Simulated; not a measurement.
# K2Tl2P2, PBE with spin-orbit coupling: a self-consistent calculation at fixed positions

Program: an electronic-structure code (development build), plane waves with its own PAW datasets. The cell is a known structure type with other elements put in, at an estimated volume. It was generated, and needn't be a real material.

## Input

Lengths are in Å, energies in eV and positions fractional. Keys for the starting density, mixing and convergence are left out.

```yaml
crystal:
  lattice:
    - [4.567196, 0.0, 0.0]
    - [-2.283598, 3.955312, 0.0]
    - [0.0, 0.0, 10.562898]
  atoms:
    - { symbol: K, position: [0.0, 0.0, 0.0] }
    - { symbol: K, position: [0.0, 0.0, 0.5] }
    - { symbol: Tl, position: [0.3333, 0.6667, 0.75] }
    - { symbol: Tl, position: [0.6666, 0.3333, 0.25] }
    - { symbol: P, position: [0.3333, 0.6667, 0.25] }
    - { symbol: P, position: [0.6666, 0.3333, 0.75] }
kpoints:
  mp_grid: { grid: [5, 5, 2], shift: [0.0, 0.0, 0.0] }
magnetization:
  noncollinear: true
  spin_orbit: true
scf:
  occupations: { method: fermi_dirac }
hamiltonian:
  pseudopotentials: { kind: paw_fr }
  xc: pbe
basis:
  ecutwfc: 420
```

## Result

- Free energy: -27547.2285 eV per cell, -4591.2048 eV per atom (its zero depends on the PAW datasets)
- Energy extrapolated to zero smearing: -27547.1774 eV per cell
- Valence electrons: 54
- k-points at the start of the run: 18
- Spin: spinor wavefunctions, with every site's spin moment under 0.01 μB

Electrons near each atom are the smooth valence density's integral over a sphere (radii in Å: K 1.40, Tl 1.40, P 1.39). The spheres may overlap, only waves up to 11 Å⁻¹ are summed, and the values aren't ionic charges.

| Atom | Electrons |
|---|---|
| K 1 | 7.82 |
| K 2 | 7.82 |
| Tl 3 | 11.40 |
| Tl 4 | 11.40 |
| P 5 | 4.34 |
| P 6 | 4.34 |

Long-wave Fourier components of the smooth valence density, as its integral over the cell times exp(-iG·r), in electrons:

| h k l | d, Å | Re | Im |
|---|---|---|---|
| 0 0 2 | 5.281 | -14.1 | 0.00 |
| 0 1 0 | 3.955 | 0.71 | 0.00 |
| 1 0 0 | 3.955 | 0.70 | 0.00 |
| 1 -1 0 | 3.955 | 0.70 | 0.00 |
| 0 1 1 | 3.704 | -9.94 | 0.00 |
| 0 1 -1 | 3.704 | 9.94 | 0.00 |
| 1 0 1 | 3.704 | 9.94 | 0.00 |
| 1 0 -1 | 3.704 | -9.94 | 0.00 |
| 1 -1 1 | 3.704 | -9.94 | 0.00 |
| 1 -1 -1 | 3.704 | 9.94 | 0.00 |
| 0 1 2 | 3.166 | 19.8 | 0.00 |
| 0 1 -2 | 3.166 | 19.8 | 0.00 |
| 1 0 2 | 3.166 | 19.8 | 0.00 |
| 1 0 -2 | 3.166 | 19.8 | 0.00 |

This state isn't known to be the ground state.
